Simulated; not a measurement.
# Rb2Br6W, LDA: a self-consistent calculation at fixed positions

Program: an electronic-structure code (development build), plane waves with its own PAW datasets. The cell is strained, with displaced atoms. It was generated, and needn't be a real material.

## Input

Lengths are in Å, energies in eV and positions fractional. Keys for the starting density, mixing and convergence are left out.

```yaml
crystal:
  lattice:
    - [0.092257, 5.249523, 5.117785]
    - [5.409038, -0.038012, 5.248054]
    - [5.320418, 5.291172, 0.050608]
  atoms:
    - { symbol: Rb, position: [0.238707, 0.278044, 0.223459] }
    - { symbol: Rb, position: [0.751515, 0.731031, 0.749687] }
    - { symbol: Br, position: [0.78228, 0.229049, 0.247963] }
    - { symbol: Br, position: [0.218192, 0.756281, 0.25591] }
    - { symbol: Br, position: [0.229602, 0.749721, 0.754555] }
    - { symbol: Br, position: [0.743338, 0.24037, 0.770011] }
    - { symbol: Br, position: [0.262842, 0.275784, 0.703982] }
    - { symbol: Br, position: [0.712937, 0.7897, 0.235901] }
    - { symbol: W, position: [0.95906, 0.982437, 0.020727] }
kpoints:
  mp_grid: { grid: [3, 3, 3], shift: [0.5, 0.5, 0.5] }
magnetization:
  spin_polarized: false
scf:
  occupations: { method: cold, width: 0.0106 }
  lower_state_search: "off"
hamiltonian:
  pseudopotentials: { kind: paw }
  xc: lda
basis:
  ecutwfc: 420
```

## Result

- Free energy: -32642.4003 eV per cell, -3626.9334 eV per atom (its zero depends on the PAW datasets)
- Energy extrapolated to zero smearing: -32642.4003 eV per cell
- Valence electrons: 74
- k-points at the start of the run: 14
- Spin: not polarised

Electrons near each atom are the smooth valence density's integral over a sphere (radii in Å: Rb 1.40, Br 1.40, W 1.40). The spheres may overlap, only waves up to 11 Å⁻¹ are summed, and the values aren't ionic charges.

| Atom | Electrons |
|---|---|
| Rb 1 | 7.43 |
| Rb 2 | 7.42 |
| Br 3 | 6.07 |
| Br 4 | 6.06 |
| Br 5 | 6.04 |
| Br 6 | 6.11 |
| Br 7 | 6.00 |
| Br 8 | 6.24 |
| W 9 | 12.34 |

Long-wave Fourier components of the smooth valence density, as its integral over the cell times exp(-iG·r), in electrons:

| h k l | d, Å | Re | Im |
|---|---|---|---|
| 0 1 0 | 6.166 | 11.3 | 1.13 |
| 1 1 1 | 6.106 | 11.5 | 2.57 |
| 0 0 1 | 6.028 | 12.2 | -1.50 |
| 1 0 0 | 5.963 | 12.7 | 2.63 |
| 0 1 1 | 5.316 | 8.18 | -2.50 |
| 1 0 1 | 5.289 | 7.91 | 1.75 |
| 1 1 0 | 5.155 | 7.48 | 6.97 |
| 1 2 1 | 3.766 | 10.8 | 4.67 |
| 1 1 2 | 3.752 | 11.0 | 4.84 |
| 1 -1 0 | 3.747 | 11.0 | 3.99 |
| 0 1 -1 | 3.720 | 11.4 | 3.92 |
| 2 1 1 | 3.664 | 10.3 | 3.00 |
| 1 0 -1 | 3.639 | 10.8 | 5.42 |
| 0 2 1 | 3.230 | 10.2 | 0.31 |

This state isn't known to be the ground state.
